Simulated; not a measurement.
# W2Cu2O8, PBE +U: a self-consistent calculation at fixed positions

Program: an electronic-structure code (development build), plane waves with its own PAW datasets. The cell matches entry 4000809 of the Crystallography Open Database, at 1.038 times its volume per atom.

## Input

Lengths are in Å, energies in eV and positions fractional. Keys for the starting density, mixing and convergence are left out.

```yaml
crystal:
  lattice:
    - [4.76761062, 0.0, 0.0]
    - [0.74018471, 5.86744209, 0.0]
    - [-0.21314501, -0.12708903, 4.93961119]
  atoms:
    - { symbol: W, position: [0.02117, 0.17347, 0.25421], spin: 1.0 }
    - { symbol: W, position: [0.97883, 0.82653, 0.74579], spin: -1.0 }
    - { symbol: Cu, position: [0.4953, 0.6601, 0.2453], spin: 1.0 }
    - { symbol: Cu, position: [0.5047, 0.3399, 0.7547], spin: -1.0 }
    - { symbol: O, position: [0.249, 0.3519, 0.4239] }
    - { symbol: O, position: [0.751, 0.6481, 0.5761] }
    - { symbol: O, position: [0.2162, 0.8811, 0.4276] }
    - { symbol: O, position: [0.7838, 0.1189, 0.5724] }
    - { symbol: O, position: [0.7362, 0.3801, 0.097] }
    - { symbol: O, position: [0.2638, 0.6199, 0.903] }
    - { symbol: O, position: [0.779, 0.9073, 0.0502] }
    - { symbol: O, position: [0.221, 0.0927, 0.9498] }
kpoints:
  mp_grid: { grid: [4, 3, 4], shift: [0.5, 0.5, 0.5] }
magnetization:
  spin_polarized: true
scf:
  occupations: { method: cold, width: 0.0565 }
hamiltonian:
  pseudopotentials: { kind: paw }
  xc: pbe
  hubbard:
    projectors: all-electron-ortho-atomic
    sites: [{ species: Cu, l: d, u_eff: 4.75 }]
basis:
  ecutwfc: 420
```

## Result

- Free energy: -38557.1510 eV per cell, -3213.0959 eV per atom (its zero depends on the PAW datasets)
- Energy extrapolated to zero smearing: -38557.1510 eV per cell
- Valence electrons: 114
- k-points at the start of the run: 24
- Spin: collinear
- Total spin moment of the cell: about 0.0 μB

Electrons near each atom are the smooth valence density's integral over a sphere (radii in Å: W 1.40, Cu 1.40, O 0.95). The spheres may overlap, only waves up to 11 Å⁻¹ are summed, and the values aren't ionic charges. The spin moments are the program's own, from other spheres that don't overlap.

| Atom | Electrons | Spin moment, μB |
|---|---|---|
| W 1 | 13.47 | 0.00 |
| W 2 | 13.47 | 0.00 |
| Cu 3 | 18.66 | 0.68 |
| Cu 4 | 18.66 | -0.68 |
| O 5 | 5.76 | -0.04 |
| O 6 | 5.76 | 0.04 |
| O 7 | 5.75 | 0.05 |
| O 8 | 5.75 | -0.05 |
| O 9 | 5.75 | -0.01 |
| O 10 | 5.75 | 0.01 |
| O 11 | 5.74 | 0.00 |
| O 12 | 5.74 | 0.00 |

Long-wave Fourier components of the smooth valence density, as its integral over the cell times exp(-iG·r), in electrons:

| h k l | d, Å | Re | Im |
|---|---|---|---|
| 0 1 0 | 5.865 | -5.41 | 0.00 |
| 0 0 1 | 4.940 | 0.30 | 0.00 |
| 1 0 0 | 4.726 | -9.79 | 0.00 |
| 1 1 0 | 3.926 | 27.6 | 0.00 |
| 0 1 -1 | 3.827 | -8.02 | 0.00 |
| 0 1 1 | 3.731 | 8.03 | 0.00 |
| 1 0 -1 | 3.485 | 1.05 | 0.00 |
| 1 -1 0 | 3.476 | 28.4 | 0.00 |
| 1 0 1 | 3.349 | -5.35 | 0.00 |
| 1 1 -1 | 3.151 | 41.4 | 0.00 |
| 1 1 1 | 3.001 | -35.5 | 0.00 |
| 0 2 0 | 2.933 | -18.0 | 0.00 |
| 1 -1 -1 | 2.861 | -33.0 | 0.00 |
| 1 -1 1 | 2.824 | 31.5 | 0.00 |

This state isn't known to be the ground state.
